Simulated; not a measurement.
# S4Tl3Sc, PBE: a self-consistent calculation at fixed positions

Program: an electronic-structure code (development build), plane waves with its own PAW datasets. The cell is a known structure type with other elements put in, at an estimated volume. It was generated, and needn't be a real material.

## Input

Lengths are in Å, energies in eV and positions fractional. Keys for the starting density, mixing and convergence are left out.

```yaml
crystal:
  lattice:
    - [-3.846143, 3.846143, 3.846143]
    - [3.846143, -3.846143, 3.846143]
    - [3.846143, 3.846143, -3.846143]
  atoms:
    - { symbol: S, position: [0.36, 0.36, 0.36] }
    - { symbol: S, position: [0.64, 0.0, 0.0] }
    - { symbol: S, position: [0.0, 0.0, 0.64] }
    - { symbol: S, position: [0.0, 0.64, 0.0] }
    - { symbol: Tl, position: [0.0, 0.5, 0.5] }
    - { symbol: Tl, position: [0.5, 0.0, 0.5] }
    - { symbol: Tl, position: [0.5, 0.5, 0.0] }
    - { symbol: Sc, position: [0.0, 0.0, 0.0] }
kpoints:
  mp_grid: { grid: [4, 4, 4], shift: [0.5, 0.5, 0.5] }
magnetization:
  spin_polarized: false
scf:
  occupations: { method: fermi_dirac }
  lower_state_search: "off"
hamiltonian:
  pseudopotentials: { kind: paw }
  xc: pbe
basis:
  ecutwfc: 420
```

## Result

- Free energy: -40080.7958 eV per cell, -5010.0995 eV per atom (its zero depends on the PAW datasets)
- Energy extrapolated to zero smearing: -40080.6893 eV per cell
- Valence electrons: 74
- k-points at the start of the run: 6
- Spin: not polarised

Electrons near each atom are the smooth valence density's integral over a sphere (radii in Å: S 1.32, Tl 1.40, Sc 1.40). The spheres may overlap, only waves up to 11 Å⁻¹ are summed, and the values aren't ionic charges.

| Atom | Electrons |
|---|---|
| S 1 | 5.19 |
| S 2 | 5.19 |
| S 3 | 5.19 |
| S 4 | 5.19 |
| Tl 5 | 11.09 |
| Tl 6 | 11.09 |
| Tl 7 | 11.09 |
| Sc 8 | 9.83 |

Long-wave Fourier components of the smooth valence density, as its integral over the cell times exp(-iG·r), in electrons:

| h k l | d, Å | Re | Im |
|---|---|---|---|
| 0 0 1 | 5.439 | 2.00 | 0.00 |
| 0 1 0 | 5.439 | 2.00 | 0.00 |
| 0 1 -1 | 5.439 | 2.00 | 0.00 |
| 1 0 0 | 5.439 | 2.00 | 0.00 |
| 1 0 -1 | 5.439 | 2.00 | 0.00 |
| 1 -1 0 | 5.439 | 2.00 | 0.00 |
| 1 1 -1 | 3.846 | 23.8 | 0.00 |
| 1 -1 1 | 3.846 | 23.8 | 0.00 |
| 1 -1 -1 | 3.846 | 23.8 | 0.00 |
| 0 1 1 | 3.140 | -2.03 | 7.19 |
| 0 1 -2 | 3.140 | -2.03 | 7.19 |
| 0 2 -1 | 3.140 | -2.03 | -7.19 |
| 1 0 1 | 3.140 | -2.03 | 7.19 |
| 1 0 -2 | 3.140 | -2.03 | 7.19 |

This state isn't known to be the ground state.
